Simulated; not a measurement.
# DyO6Sr2Re, a composed functional: a self-consistent calculation at fixed positions

Program: an electronic-structure code (development build), plane waves with its own PAW datasets. The cell is a known structure type with other elements put in, at an estimated volume. It was generated, and needn't be a real material.

## Input

Lengths are in Å, energies in eV and positions fractional. Keys for the starting density, mixing and convergence are left out.

```yaml
crystal:
  lattice:
    - [0.0, 4.077397, 4.077397]
    - [4.077397, 0.0, 4.077397]
    - [4.077397, 4.077397, 0.0]
  atoms:
    - { symbol: Dy, position: [0.5, 0.5, 0.5] }
    - { symbol: O, position: [0.75, 0.25, 0.25] }
    - { symbol: O, position: [0.25, 0.75, 0.25] }
    - { symbol: O, position: [0.25, 0.75, 0.75] }
    - { symbol: O, position: [0.75, 0.25, 0.75] }
    - { symbol: O, position: [0.25, 0.25, 0.75] }
    - { symbol: O, position: [0.75, 0.75, 0.25] }
    - { symbol: Sr, position: [0.25, 0.25, 0.25] }
    - { symbol: Sr, position: [0.75, 0.75, 0.75] }
    - { symbol: Re, position: [0.0, 0.0, 0.0] }
kpoints:
  mp_grid: { grid: [4, 4, 4], shift: [0.0, 0.0, 0.0] }
magnetization:
  spin_polarized: false
scf:
  occupations: { method: fermi_dirac }
  lower_state_search: "off"
hamiltonian:
  pseudopotentials: { kind: paw }
  xc: { exchange: rpw86, correlation: vwn5 }
basis:
  ecutwfc: 420
```

## Result

- Free energy: -32521.8153 eV per cell, -3252.1815 eV per atom (its zero depends on the PAW datasets)
- Energy extrapolated to zero smearing: -32521.5386 eV per cell
- Valence electrons: 91
- k-points at the start of the run: 8
- Spin: not polarised

Electrons near each atom are the smooth valence density's integral over a sphere (radii in Å: Dy 1.40, O 0.95, Sr 1.40, Re 1.40). The spheres may overlap, only waves up to 11 Å⁻¹ are summed, and the values aren't ionic charges.

| Atom | Electrons |
|---|---|
| Dy 1 | 18.93 |
| O 2 | 5.78 |
| O 3 | 5.78 |
| O 4 | 5.78 |
| O 5 | 5.78 |
| O 6 | 5.78 |
| O 7 | 5.78 |
| Sr 8 | 7.99 |
| Sr 9 | 7.99 |
| Re 10 | 13.87 |

Long-wave Fourier components of the smooth valence density, as the integral over the cell of the density times exp(-iG·r), in electrons:

| h k l | d, Å | Re | Im |
|---|---|---|---|
| 0 0 1 | 4.708 | -4.86 | 0.00 |
| 0 1 0 | 4.708 | -4.86 | 0.00 |
| 1 0 0 | 4.708 | -4.86 | 0.00 |
| 1 1 1 | 4.708 | -4.86 | 0.00 |
| 0 1 1 | 4.077 | 23.6 | 0.00 |
| 1 0 1 | 4.077 | 23.6 | 0.00 |
| 1 1 0 | 4.077 | 23.6 | 0.00 |
| 0 1 -1 | 2.883 | 20.0 | 0.00 |
| 1 0 -1 | 2.883 | 20.0 | 0.00 |
| 1 1 2 | 2.883 | 20.0 | 0.00 |
| 1 2 1 | 2.883 | 20.0 | 0.00 |
| 1 -1 0 | 2.883 | 20.0 | 0.00 |
| 2 1 1 | 2.883 | 20.0 | 0.00 |
| 0 1 2 | 2.459 | -4.38 | 0.00 |

A later search on this cell and these settings reached a state 3.7 meV per atom lower, so the state above isn't the ground state. Spin polarisation was switched off, and a magnetic state may lie much lower.
